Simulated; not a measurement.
# Ca2Se2, LDA with spin-orbit coupling: a self-consistent calculation at fixed positions

Program: an electronic-structure code (development build), plane waves with its own PAW datasets. The cell is strained, with displaced atoms. It was generated, and needn't be a real material.

## Input

Lengths are in Å, energies in eV and positions fractional. Keys for the starting density, mixing and convergence are left out.

```yaml
crystal:
  lattice:
    - [-2.949307, 5.893014, 2.947102]
    - [2.950853, 0.000138, 2.948372]
    - [2.948317, 2.944676, 0.002674]
  atoms:
    - { symbol: Ca, position: [0.000624, 0.93919, 0.062097] }
    - { symbol: Ca, position: [0.490422, 0.506283, 0.962546] }
    - { symbol: Se, position: [0.234841, 0.783697, 0.446048] }
    - { symbol: Se, position: [0.742869, 0.200669, 0.550728] }
kpoints:
  mp_grid: { grid: [3, 5, 5], shift: [0.5, 0.0, 0.5] }
magnetization:
  noncollinear: true
  spin_orbit: true
scf:
  occupations: { method: fermi_dirac }
hamiltonian:
  pseudopotentials: { kind: paw_fr }
  xc: lda
basis:
  ecutwfc: 420
```

## Result

- Free energy: -14320.0724 eV per cell, -3580.0181 eV per atom (its zero depends on the PAW datasets)
- Energy extrapolated to zero smearing: -14320.0724 eV per cell
- Valence electrons: 52
- k-points at the start of the run: 38
- Spin: spinor wavefunctions, with every site's spin moment under 0.01 μB

Electrons near each atom are the smooth valence density's integral over a sphere (radii in Å: Ca 1.40, Se 1.40). The spheres may overlap, only waves up to 11 Å⁻¹ are summed, and the values aren't ionic charges.

| Atom | Electrons |
|---|---|
| Ca 1 | 8.56 |
| Ca 2 | 8.47 |
| Se 3 | 15.17 |
| Se 4 | 15.11 |

Long-wave Fourier components of the smooth valence density, as its integral over the cell times exp(-iG·r), in electrons:

| h k l | d, Å | Re | Im |
|---|---|---|---|
| 1 0 0 | 6.806 | 0.77 | -0.47 |
| 0 1 1 | 3.557 | 1.79 | -1.21 |
| 0 1 0 | 3.555 | 5.84 | 2.96 |
| 1 0 1 | 3.551 | -8.63 | -4.98 |
| 1 1 1 | 3.405 | -11.2 | -1.56 |
| 1 -1 0 | 3.404 | -10.8 | -2.21 |
| 2 0 0 | 3.403 | -11.1 | -2.62 |
| 0 0 1 | 3.400 | -10.7 | -1.16 |
| 1 -1 -1 | 2.949 | 32.7 | -0.49 |
| 1 1 0 | 2.947 | 31.5 | 4.66 |
| 2 0 1 | 2.946 | 30.1 | 2.83 |
| 2 -1 0 | 2.706 | -6.53 | -3.35 |
| 2 1 1 | 2.705 | -2.10 | -2.16 |
| 1 0 -1 | 2.703 | 5.80 | 3.24 |

This state isn't known to be the ground state.
